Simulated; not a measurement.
# Br6Ti2Cs2, r2SCAN: a self-consistent calculation at fixed positions

Program: an electronic-structure code (development build), plane waves with its own PAW datasets. The cell is strained, with displaced atoms. It was generated, and needn't be a real material.

## Input

Lengths are in Å, energies in eV and positions fractional. Keys for the starting density, mixing and convergence are left out.

```yaml
crystal:
  lattice:
    - [3.632175, 6.70322, 0.048174]
    - [-3.764524, 6.779632, -0.043517]
    - [0.076134, 0.002233, 6.275005]
  atoms:
    - { symbol: Br, position: [0.139461, 0.198978, 0.265503] }
    - { symbol: Br, position: [0.841882, 0.325743, 0.739176] }
    - { symbol: Br, position: [0.645892, 0.171787, 0.256139] }
    - { symbol: Br, position: [0.834825, 0.821576, 0.731445] }
    - { symbol: Br, position: [0.158672, 0.656992, 0.259339] }
    - { symbol: Br, position: [0.305035, 0.865564, 0.767139] }
    - { symbol: Ti, position: [0.020117, 0.00502, 0.985745] }
    - { symbol: Ti, position: [0.01957, 0.002181, 0.512695] }
    - { symbol: Cs, position: [0.336035, 0.366242, 0.736824] }
    - { symbol: Cs, position: [0.69052, 0.672342, 0.255431] }
kpoints:
  mp_grid: { grid: [3, 3, 3], shift: [0.5, 0.0, 0.0] }
magnetization:
  spin_polarized: false
scf:
  occupations: { method: cold, width: 0.0432 }
  lower_state_search: "off"
hamiltonian:
  pseudopotentials: { kind: paw }
  xc: r2scan
basis:
  ecutwfc: 500
```

## Result

- Free energy: -33152.1457 eV per cell, -3315.2146 eV per atom (its zero depends on the PAW datasets)
- Energy extrapolated to zero smearing: -33152.1457 eV per cell
- Valence electrons: 84
- k-points at the start of the run: 14
- Spin: not polarised

Electrons near each atom are the smooth valence density's integral over a sphere (radii in Å: Br 1.40, Ti 1.40, Cs 1.40). The spheres may overlap, only waves up to 11 Å⁻¹ are summed, and the values aren't ionic charges.

| Atom | Electrons |
|---|---|
| Br 1 | 6.15 |
| Br 2 | 6.20 |
| Br 3 | 6.11 |
| Br 4 | 6.12 |
| Br 5 | 6.13 |
| Br 6 | 6.34 |
| Ti 7 | 10.85 |
| Ti 8 | 10.79 |
| Cs 9 | 6.68 |
| Cs 10 | 6.69 |

Long-wave Fourier components of the smooth valence density, as the integral over the cell of the density times exp(-iG·r), in electrons:

| h k l | d, Å | Re | Im |
|---|---|---|---|
| 1 1 0 | 6.740 | 18.5 | -1.24 |
| 0 1 0 | 6.539 | 18.3 | -0.95 |
| 1 0 0 | 6.428 | 22.3 | -2.34 |
| 0 0 1 | 6.274 | -2.38 | 1.63 |
| 1 1 1 | 4.595 | 0.84 | 2.94 |
| 1 1 -1 | 4.590 | 0.52 | -5.25 |
| 0 1 -1 | 4.576 | 0.24 | -1.95 |
| 1 0 1 | 4.540 | 1.33 | 0.96 |
| 0 1 1 | 4.480 | 0.80 | 3.01 |
| 1 0 -1 | 4.442 | -2.67 | -2.19 |
| 1 2 0 | 3.875 | 17.1 | -7.00 |
| 2 1 0 | 3.806 | 16.7 | -9.15 |
| 1 -1 0 | 3.697 | 17.1 | -2.02 |
| 2 2 0 | 3.370 | 0.34 | -4.01 |

This state isn't known to be the ground state.
